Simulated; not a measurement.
# KS2Fe, HSE06: a self-consistent calculation at fixed positions

Program: an electronic-structure code (development build), plane waves with its own PAW datasets. The cell is a known structure type with other elements put in, then strained and with its atoms displaced. It was generated, and needn't be a real material.

## Input

Lengths are in Å, energies in eV and positions fractional. Keys for the starting density, mixing and convergence are left out.

```yaml
crystal:
  lattice:
    - [3.439725, 0.006622, -0.016694]
    - [-1.714127, 3.159887, -0.016595]
    - [-1.756782, 0.984097, 8.22189]
  atoms:
    - { symbol: K, position: [0.494364, 0.505868, 0.488469], spin: 0.0 }
    - { symbol: S, position: [0.276258, 0.749572, 0.781345], spin: 0.0 }
    - { symbol: S, position: [0.764066, 0.290726, 0.205246], spin: 0.0 }
    - { symbol: Fe, position: [0.021856, 0.022567, 0.993466], spin: 4.0 }
kpoints:
  mp_grid: { grid: [4, 3, 1], shift: [0, 0, 0] }
magnetization:
  spin_polarized: true
scf:
  occupations: { method: fermi_dirac }
hamiltonian:
  pseudopotentials: { kind: paw }
  xc: hse06
basis:
  ecutwfc: 420
```

## Result

The hybrid ran on the mesh above. Its free energy and density were then corrected to a 6×6×3 mesh, by adding the change that a PBE run showed between the two meshes.

- Free energy: -7824.7763 eV per cell, -1956.1941 eV per atom (its zero depends on the PAW datasets)
- Valence electrons: 37
- k-points at the start of the run: 7
- Spin: collinear
- Total spin moment of the cell: about 5.2 μB

Electrons near each atom are the smooth valence density's integral over a sphere (radii in Å: K 1.40, S 1.32, Fe 1.40). The spheres may overlap, only waves up to 11 Å⁻¹ are summed, and the values aren't ionic charges. The spin moments are the program's own, from other spheres that don't overlap.

| Atom | Electrons | Spin moment, μB |
|---|---|---|
| K 1 | 7.88 | 0.02 |
| S 2 | 5.24 | 0.39 |
| S 3 | 5.26 | 0.37 |
| Fe 4 | 14.66 | 3.99 |

Long-wave Fourier components of the smooth valence density, as its integral over the cell times exp(-iG·r), in electrons:

| h k l | d, Å | Re | Im |
|---|---|---|---|
| 0 0 1 | 8.221 | 9.59 | 0.14 |
| 0 0 2 | 4.110 | 11.8 | 1.35 |
| 0 1 0 | 3.143 | 5.32 | -1.34 |
| 0 1 1 | 3.052 | 11.0 | -0.49 |
| 1 0 0 | 2.998 | 5.79 | -1.68 |
| 1 -1 -1 | 2.995 | 5.70 | -0.40 |
| 1 0 -1 | 2.950 | 10.9 | -1.30 |
| 1 -1 0 | 2.930 | 11.0 | 0.41 |
| 0 1 -1 | 2.833 | 19.8 | -3.23 |
| 0 0 3 | 2.740 | 3.12 | -0.05 |
| 1 -1 -2 | 2.711 | 19.2 | -1.49 |
| 1 0 1 | 2.700 | 19.1 | -0.87 |
| 0 1 2 | 2.643 | 4.51 | -1.03 |
| 1 0 -2 | 2.598 | 4.06 | -1.42 |

This state isn't known to be the ground state. A hybrid can settle in a wrong state on a partly filled d or f shell, so these values are doubtful.
